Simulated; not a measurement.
# NEr3InGeOYb3, a composed functional: a self-consistent calculation at fixed positions

Program: an electronic-structure code (development build), plane waves with its own PAW datasets. The cell is a stack of two films. It was generated, and needn't be a real material.

## Input

Lengths are in Å, energies in eV and positions fractional. Keys for the starting density, mixing and convergence are left out.

```yaml
crystal:
  lattice:
    - [4.745689, -0.00746, -0.008157]
    - [0.00746, -4.765941, 0.004531]
    - [-0.018278, -0.010153, 10.599888]
  atoms:
    - { symbol: "N", position: [0.882775, 0.894054, 0.34232] }
    - { symbol: Er, position: [0.913973, 0.403404, 0.337447], spin: 3.0 }
    - { symbol: Er, position: [0.393975, 0.91014, 0.340328], spin: 3.0 }
    - { symbol: Er, position: [0.900015, 0.904774, 0.112542], spin: 3.0 }
    - { symbol: In, position: [0.395204, 0.399272, 0.116898] }
    - { symbol: Ge, position: [0.774296, 0.797977, 0.615933] }
    - { symbol: O, position: [0.277175, 0.29614, 0.83758] }
    - { symbol: Yb, position: [0.278678, 0.803027, 0.827878], spin: 1.0 }
    - { symbol: Yb, position: [0.781117, 0.289035, 0.834591], spin: 1.0 }
    - { symbol: Yb, position: [0.275511, 0.293674, 0.614392], spin: 1.0 }
kpoints:
  mp_grid: { grid: [4, 4, 2], shift: [0.5, 0.0, 0.0] }
magnetization:
  spin_polarized: true
scf:
  occupations: { method: fermi_dirac }
hamiltonian:
  pseudopotentials: { kind: paw }
  xc:
    exchange: { pbe: { weight: 1.0, kappa: 0.546, mu: 0.1425 } }
    correlation: pbesol
basis:
  ecutwfc: 420
```

## Result

- Free energy: -87826.8627 eV per cell, -8782.6863 eV per atom (its zero depends on the PAW datasets)
- Energy extrapolated to zero smearing: -87826.5006 eV per cell
- Valence electrons: 176
- k-points at the start of the run: 16
- Spin: collinear
- Total spin moment of the cell: about 7.7 μB

Electrons near each atom are the smooth valence density's integral over a sphere (radii in Å: N 1.02, Er 1.40, In 1.40, Ge 1.40, O 0.95, Yb 1.40). The spheres may overlap, only waves up to 11 Å⁻¹ are summed, and the values aren't ionic charges. The spin moments are the program's own, from other spheres that don't overlap.

| Atom | Electrons | Spin moment, μB |
|---|---|---|
| N 1 | 4.76 | 0.03 |
| Er 2 | 20.02 | 2.50 |
| Er 3 | 20.02 | 2.50 |
| Er 4 | 19.93 | 2.46 |
| In 5 | 11.50 | 0.00 |
| Ge 6 | 12.71 | 0.00 |
| O 7 | 5.63 | 0.00 |
| Yb 8 | 22.11 | 0.00 |
| Yb 9 | 22.10 | 0.00 |
| Yb 10 | 22.05 | 0.01 |

Long-wave Fourier components of the smooth valence density, as its integral over the cell times exp(-iG·r), in electrons:

| h k l | d, Å | Re | Im |
|---|---|---|---|
| 0 0 1 | 10.600 | -1.66 | 7.64 |
| 0 0 2 | 5.300 | -34.4 | 16.1 |
| 0 1 0 | 4.766 | 8.80 | -7.41 |
| 1 0 0 | 4.746 | 9.04 | -7.96 |
| 0 1 1 | 4.350 | 17.5 | -3.78 |
| 0 1 -1 | 4.344 | -9.38 | 12.3 |
| 1 0 -1 | 4.337 | -9.86 | 16.1 |
| 1 0 1 | 4.326 | 17.1 | -2.45 |
| 0 1 2 | 3.547 | -0.32 | -0.76 |
| 1 0 -2 | 3.542 | -0.18 | 4.23 |
| 0 1 -2 | 3.540 | -0.69 | 1.63 |
| 0 0 3 | 3.533 | -2.47 | -2.03 |
| 1 0 2 | 3.529 | -0.94 | 1.04 |
| 1 1 0 | 3.368 | -1.76 | -4.48 |

This state isn't known to be the ground state. An open f shell has many self-consistent states, and a run often ends in a higher one.
